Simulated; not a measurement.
# In4AuCa2, a composed functional: a self-consistent calculation at fixed positions

Program: an electronic-structure code (development build), plane waves with its own PAW datasets. The cell is a crystal's, with a point defect. It was generated, and needn't be a real material.

## Input

Lengths are in Å, energies in eV and positions fractional. Keys for the starting density, mixing and convergence are left out.

```yaml
crystal:
  lattice:
    - [4.636943, 0.000822, -0.001751]
    - [2.317504, -5.462224, -0.00122]
    - [0.002915, -0.000487, -7.720968]
  atoms:
    - { symbol: In, position: [0.364144, 0.33081, 0.955459] }
    - { symbol: In, position: [0.579351, 0.725263, 0.458506] }
    - { symbol: In, position: [0.612148, 0.700629, 0.019371] }
    - { symbol: In, position: [0.326093, 0.247374, 0.549387] }
    - { symbol: Au, position: [0.173938, 0.585845, 0.207537] }
    - { symbol: Ca, position: [0.086462, 0.821446, 0.766347] }
    - { symbol: Ca, position: [0.033068, 0.106655, 0.233921] }
kpoints:
  mp_grid: { grid: [3, 2, 2], shift: [0, 0, 0] }
magnetization:
  spin_polarized: false
scf:
  occupations: { method: fermi_dirac }
hamiltonian:
  pseudopotentials: { kind: paw }
  xc: { preset: r2scan0, exx: 0.35 }
basis:
  ecutwfc: 500
```

## Result

The hybrid ran on the mesh above. Its free energy and density were then corrected to a 4×4×3 mesh, by adding the change that an r2SCAN run showed between the two meshes.

- Free energy: -39249.9962 eV per cell, -5607.1423 eV per atom (its zero depends on the PAW datasets)
- Valence electrons: 91
- k-points at the start of the run: 8
- Spin: not polarised

Electrons near each atom are the smooth valence density's integral over a sphere (radii in Å: In 1.40, Au 1.40, Ca 1.40). The spheres may overlap, only waves up to 11 Å⁻¹ are summed, and the values aren't ionic charges.

| Atom | Electrons |
|---|---|
| In 1 | 11.61 |
| In 2 | 11.40 |
| In 3 | 11.53 |
| In 4 | 11.37 |
| Au 5 | 18.04 |
| Ca 6 | 8.35 |
| Ca 7 | 8.38 |

Long-wave Fourier components of the smooth valence density, as its integral over the cell times exp(-iG·r), in electrons:

| h k l | d, Å | Re | Im |
|---|---|---|---|
| 0 0 1 | 7.721 | 6.85 | -14.6 |
| 0 1 0 | 5.463 | -14.5 | 11.4 |
| 0 1 1 | 4.460 | -3.15 | 12.7 |
| 0 1 -1 | 4.459 | -14.5 | -6.09 |
| 1 0 0 | 4.269 | -7.01 | -23.3 |
| 1 1 0 | 4.268 | -7.71 | 8.53 |
| 0 0 2 | 3.861 | 6.76 | -5.25 |
| 1 0 1 | 3.737 | -1.91 | -8.07 |
| 1 1 1 | 3.736 | 3.52 | 6.12 |
| 1 0 -1 | 3.735 | 5.77 | 6.03 |
| 1 1 -1 | 3.734 | 7.16 | 9.40 |
| 0 1 2 | 3.153 | -5.87 | -2.26 |
| 0 1 -2 | 3.152 | -2.67 | -7.93 |
| 1 -1 0 | 2.865 | 18.6 | 7.55 |

This state isn't known to be the ground state.
